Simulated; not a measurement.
# Lu2Cu2, a composed functional: a self-consistent calculation at fixed positions

Program: an electronic-structure code (development build), plane waves with its own PAW datasets. The cell is a known structure type with other elements put in, then strained and with its atoms displaced. It was generated, and needn't be a real material.

## Input

Lengths are in Å, energies in eV and positions fractional. Keys for the starting density, mixing and convergence are left out.

```yaml
crystal:
  lattice:
    - [3.449208, 0.003921, -0.006439]
    - [0.003921, 3.438074, -0.001824]
    - [-0.012197, -0.003455, 6.501766]
  atoms:
    - { symbol: Lu, position: [0.98801, 0.505905, 0.65972] }
    - { symbol: Lu, position: [0.500572, 0.024097, 0.378966] }
    - { symbol: Cu, position: [0.914035, 0.46506, 0.114789] }
    - { symbol: Cu, position: [0.4357, 0.000537, 0.953171] }
kpoints:
  mp_grid: { grid: [5, 5, 3], shift: [0.5, 0.0, 0.5] }
magnetization:
  spin_polarized: false
scf:
  occupations: { method: fermi_dirac, width: 0.0104 }
  lower_state_search: "off"
hamiltonian:
  pseudopotentials: { kind: paw }
  xc: { exchange: r2scan, correlation: pbesol }
basis:
  ecutwfc: 500
```

## Result

- Free energy: -42782.1093 eV per cell, -10695.5273 eV per atom (its zero depends on the PAW datasets)
- Energy extrapolated to zero smearing: -42782.1084 eV per cell
- Valence electrons: 88
- k-points at the start of the run: 38
- Spin: not polarised

Electrons near each atom are the smooth valence density's integral over a sphere (radii in Å: Lu 1.40, Cu 1.40). The spheres may overlap, only waves up to 11 Å⁻¹ are summed, and the values aren't ionic charges.

| Atom | Electrons |
|---|---|
| Lu 1 | 23.02 |
| Lu 2 | 23.07 |
| Cu 3 | 18.53 |
| Cu 4 | 18.49 |

Long-wave Fourier components of the smooth valence density, as the integral over the cell of the density times exp(-iG·r), in electrons:

| h k l | d, Å | Re | Im |
|---|---|---|---|
| 0 0 1 | 6.502 | 1.81 | -3.12 |
| 1 0 0 | 3.449 | -1.03 | 3.34 |
| 0 1 0 | 3.438 | 0.19 | -5.54 |
| 0 0 2 | 3.251 | 7.83 | -4.95 |
| 1 0 -1 | 3.052 | -5.85 | -14.8 |
| 1 0 1 | 3.042 | 5.42 | 13.6 |
| 0 1 -1 | 3.041 | 4.65 | 11.7 |
| 0 1 1 | 3.038 | -4.24 | -13.5 |
| 1 1 0 | 2.438 | -51.1 | -12.4 |
| 1 -1 0 | 2.432 | -53.9 | -13.1 |
| 1 0 -2 | 2.370 | -25.6 | 41.5 |
| 0 1 -2 | 2.363 | 16.0 | -47.9 |
| 1 0 2 | 2.361 | -5.02 | -49.0 |
| 0 1 2 | 2.361 | 15.9 | 46.4 |

This state isn't known to be the ground state.
